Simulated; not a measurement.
# TmK3O8V2, a composed functional: a self-consistent calculation at fixed positions

Program: an electronic-structure code (development build), plane waves with its own PAW datasets. The cell matches entry 4331330 of the Crystallography Open Database, at 1.000 times its volume per atom.

## Input

Lengths are in Å, energies in eV and positions fractional. Keys for the starting density, mixing and convergence are left out.

```yaml
crystal:
  lattice:
    - [5.8835, 0.0, 0.0]
    - [-2.94175, 5.09526, 0.0]
    - [0.0, 0.0, 7.6085]
  atoms:
    - { symbol: Tm, position: [0.0, 0.0, 0.5] }
    - { symbol: K, position: [0.6667, 0.3333, 0.7033] }
    - { symbol: K, position: [0.3333, 0.6667, 0.2967] }
    - { symbol: O, position: [0.6667, 0.3333, 0.037] }
    - { symbol: O, position: [0.3333, 0.6667, 0.963] }
    - { symbol: O, position: [0.174, 0.826, 0.6712] }
    - { symbol: O, position: [0.174, 0.348, 0.6712] }
    - { symbol: O, position: [0.652, 0.826, 0.6712] }
    - { symbol: O, position: [0.826, 0.174, 0.3288] }
    - { symbol: O, position: [0.348, 0.174, 0.3288] }
    - { symbol: O, position: [0.826, 0.652, 0.3288] }
    - { symbol: V, position: [0.6667, 0.3333, 0.2515] }
    - { symbol: V, position: [0.3333, 0.6667, 0.7485] }
    - { symbol: K, position: [0.0, 0.0, 0.0] }
kpoints:
  mp_grid: { grid: [4, 4, 3], shift: [0.0, 0.0, 0.5] }
magnetization:
  spin_polarized: false
scf:
  occupations: { method: fermi_dirac }
  lower_state_search: "off"
hamiltonian:
  pseudopotentials: { kind: paw }
  xc:
    exchange: { pbe: { weight: 1.0, kappa: 1.22, mu: 0.1804 } }
    correlation: lyp
basis:
  ecutwfc: 420
```

## Result

- Free energy: -27798.8291 eV per cell, -1985.6307 eV per atom (its zero depends on the PAW datasets)
- Energy extrapolated to zero smearing: -27798.5617 eV per cell
- Valence electrons: 124
- k-points at the start of the run: 17
- Spin: not polarised

Electrons near each atom are the smooth valence density's integral over a sphere (radii in Å: Tm 1.40, K 1.40, O 0.95, V 1.40). The spheres may overlap, only waves up to 11 Å⁻¹ are summed, and the values aren't ionic charges.

| Atom | Electrons |
|---|---|
| Tm 1 | 21.08 |
| K 2 | 7.86 |
| K 3 | 7.86 |
| O 4 | 5.73 |
| O 5 | 5.73 |
| O 6 | 5.74 |
| O 7 | 5.74 |
| O 8 | 5.74 |
| O 9 | 5.74 |
| O 10 | 5.74 |
| O 11 | 5.74 |
| V 12 | 15.01 |
| V 13 | 15.01 |
| K 14 | 7.78 |

Long-wave Fourier components of the smooth valence density, as its integral over the cell times exp(-iG·r), in electrons:

| h k l | d, Å | Re | Im |
|---|---|---|---|
| 0 0 1 | 7.609 | -23.3 | 0.00 |
| 1 -1 0 | 5.095 | 7.03 | 0.00 |
| 0 1 0 | 5.095 | 7.05 | 0.00 |
| 1 0 0 | 5.095 | 7.05 | 0.00 |
| 1 -1 1 | 4.234 | -34.4 | 0.00 |
| 1 -1 -1 | 4.234 | 0.70 | 0.00 |
| 0 1 1 | 4.234 | -34.4 | 0.00 |
| 0 1 -1 | 4.234 | 0.70 | 0.00 |
| 1 0 1 | 4.234 | 0.70 | 0.00 |
| 1 0 -1 | 4.234 | -34.4 | 0.00 |
| 0 0 2 | 3.804 | -13.0 | 0.00 |
| 1 -1 2 | 3.048 | 26.7 | 0.00 |
| 1 -1 -2 | 3.048 | 28.5 | 0.00 |
| 0 1 2 | 3.048 | 26.7 | 0.00 |

This state isn't known to be the ground state.
